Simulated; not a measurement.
# F6MgPd, r2SCAN: a self-consistent calculation at fixed positions

Program: an electronic-structure code (development build), plane waves with its own PAW datasets. The cell matches entry 1537398 of the Crystallography Open Database, at 1.040 times its volume per atom.

## Input

Lengths are in Å, energies in eV and positions fractional. Keys for the starting density, mixing and convergence are left out.

```yaml
crystal:
  lattice:
    - [2.523162, 4.370238, 0.0]
    - [-2.523162, 4.370238, 0.0]
    - [0.0, -2.913492, 4.553172]
  atoms:
    - { symbol: F, position: [0.244, 0.624, 0.775] }
    - { symbol: F, position: [0.907, 0.244, 0.775] }
    - { symbol: F, position: [0.624, 0.907, 0.775] }
    - { symbol: F, position: [0.756, 0.376, 0.225] }
    - { symbol: F, position: [0.093, 0.756, 0.225] }
    - { symbol: F, position: [0.376, 0.093, 0.225] }
    - { symbol: Mg, position: [0.5, 0.5, 0.5] }
    - { symbol: Pd, position: [0.0, 0.0, 0.0] }
kpoints:
  mp_grid: { grid: [4, 4, 4], shift: [0.0, 0.0, 0.0] }
magnetization:
  spin_polarized: false
scf:
  occupations: { method: fermi_dirac, width: 0.0321 }
  lower_state_search: "off"
hamiltonian:
  pseudopotentials: { kind: paw }
  xc: r2scan
basis:
  ecutwfc: 500
```

## Result

- Free energy: -13771.7569 eV per cell, -1721.4696 eV per atom (its zero depends on the PAW datasets)
- Energy extrapolated to zero smearing: -13771.7569 eV per cell
- Valence electrons: 70
- k-points at the start of the run: 14
- Spin: not polarised

Electrons near each atom are the smooth valence density's integral over a sphere (radii in Å: F 0.96, Mg 1.40, Pd 1.40). The spheres may overlap, only waves up to 11 Å⁻¹ are summed, and the values aren't ionic charges.

| Atom | Electrons |
|---|---|
| F 1 | 6.76 |
| F 2 | 6.76 |
| F 3 | 6.76 |
| F 4 | 6.76 |
| F 5 | 6.76 |
| F 6 | 6.76 |
| Mg 7 | 9.15 |
| Pd 8 | 18.50 |

Long-wave Fourier components of the smooth valence density, as its integral over the cell times exp(-iG·r), in electrons:

| h k l | d, Å | Re | Im |
|---|---|---|---|
| 0 0 1 | 4.553 | 12.1 | 0.00 |
| 0 1 0 | 4.162 | 7.79 | 0.00 |
| 1 0 0 | 4.162 | 7.79 | 0.00 |
| 1 1 -1 | 4.162 | 7.79 | 0.00 |
| 1 1 0 | 3.681 | 23.6 | 0.00 |
| 0 1 -1 | 3.681 | 23.6 | 0.00 |
| 1 0 -1 | 3.681 | 23.6 | 0.00 |
| 0 1 1 | 2.691 | 14.6 | 0.00 |
| 1 0 1 | 2.691 | 14.6 | 0.00 |
| 1 1 -2 | 2.691 | 14.6 | 0.00 |
| 1 2 -1 | 2.523 | 2.03 | 0.00 |
| 1 -1 0 | 2.523 | 2.03 | 0.00 |
| 2 1 -1 | 2.523 | 2.03 | 0.00 |
| 1 1 1 | 2.317 | 1.91 | 0.00 |

This state isn't known to be the ground state.
